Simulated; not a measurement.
# Sn3Rh3La3, a composed functional: a self-consistent calculation at fixed positions

Program: an electronic-structure code (development build), plane waves with its own PAW datasets. The cell is a known structure type with other elements put in, then strained and with its atoms displaced. It was generated, and needn't be a real material.

## Input

Lengths are in Å, energies in eV and positions fractional. Keys for the starting density, mixing and convergence are left out.

```yaml
crystal:
  lattice:
    - [3.880312, 6.740019, -0.040206]
    - [-3.890117, 6.74568, 0.007095]
    - [-0.023158, -0.009359, 3.815881]
  atoms:
    - { symbol: Sn, position: [0.743736, 0.265044, 0.512177] }
    - { symbol: Sn, position: [0.274668, 0.991178, 0.494152] }
    - { symbol: Sn, position: [0.994564, 0.741292, 0.507159] }
    - { symbol: Rh, position: [0.334752, 0.330742, 0.519954] }
    - { symbol: Rh, position: [0.663653, 0.672375, 0.492923] }
    - { symbol: La, position: [0.414237, 0.587254, 0.998132] }
    - { symbol: La, position: [0.589364, 0.009047, 0.015002] }
    - { symbol: La, position: [0.985673, 0.411459, 0.014471] }
    - { symbol: Rh, position: [0.001344, 0.993027, 0.004573] }
kpoints:
  mp_grid: { grid: [2, 2, 3], shift: [0, 0, 0] }
magnetization:
  spin_polarized: false
scf:
  occupations: { method: gaussian, width: 0.2663 }
hamiltonian:
  pseudopotentials: { kind: paw }
  xc:
    exchange: pbe
    correlation: pbe
    exx: { coeff: 0.324, omega: 0.295 }
basis:
  ecutwfc: 420
```

## Result

The hybrid ran on the mesh above. Its free energy and density were then corrected to a 3×3×5 mesh, by adding the change that a PBE run showed between the two meshes.

- Free energy: -56081.3293 eV per cell, -6231.2588 eV per atom (its zero depends on the PAW datasets)
- Valence electrons: 126
- k-points at the start of the run: 8
- Spin: not polarised

Electrons near each atom are the smooth valence density's integral over a sphere (radii in Å: Sn 1.40, Rh 1.40, La 1.40). The spheres may overlap, only waves up to 11 Å⁻¹ are summed, and the values aren't ionic charges.

| Atom | Electrons |
|---|---|
| Sn 1 | 12.39 |
| Sn 2 | 12.36 |
| Sn 3 | 12.36 |
| Rh 4 | 16.36 |
| Rh 5 | 16.42 |
| La 6 | 8.27 |
| La 7 | 8.29 |
| La 8 | 8.26 |
| Rh 9 | 16.36 |

Long-wave Fourier components of the smooth valence density, as its integral over the cell times exp(-iG·r), in electrons:

| h k l | d, Å | Re | Im |
|---|---|---|---|
| 1 1 0 | 6.743 | 4.27 | -0.31 |
| 0 1 0 | 6.737 | 5.00 | 0.98 |
| 1 0 0 | 6.728 | 3.34 | 1.30 |
| 1 2 0 | 3.893 | 19.6 | -8.40 |
| 2 1 0 | 3.888 | 21.0 | 10.4 |
| 1 -1 0 | 3.885 | 19.1 | -10.7 |
| 0 0 1 | 3.816 | -25.1 | 0.51 |
| 2 2 0 | 3.371 | -0.59 | 0.14 |
| 0 2 0 | 3.368 | -0.89 | 2.48 |
| 2 0 0 | 3.364 | 1.05 | 3.09 |
| 1 0 -1 | 3.338 | 12.3 | 0.49 |
| 0 1 1 | 3.332 | 13.9 | -1.82 |
| 1 1 -1 | 3.328 | 16.1 | 0.15 |
| 1 1 1 | 3.314 | 11.3 | 1.38 |

This state isn't known to be the ground state.
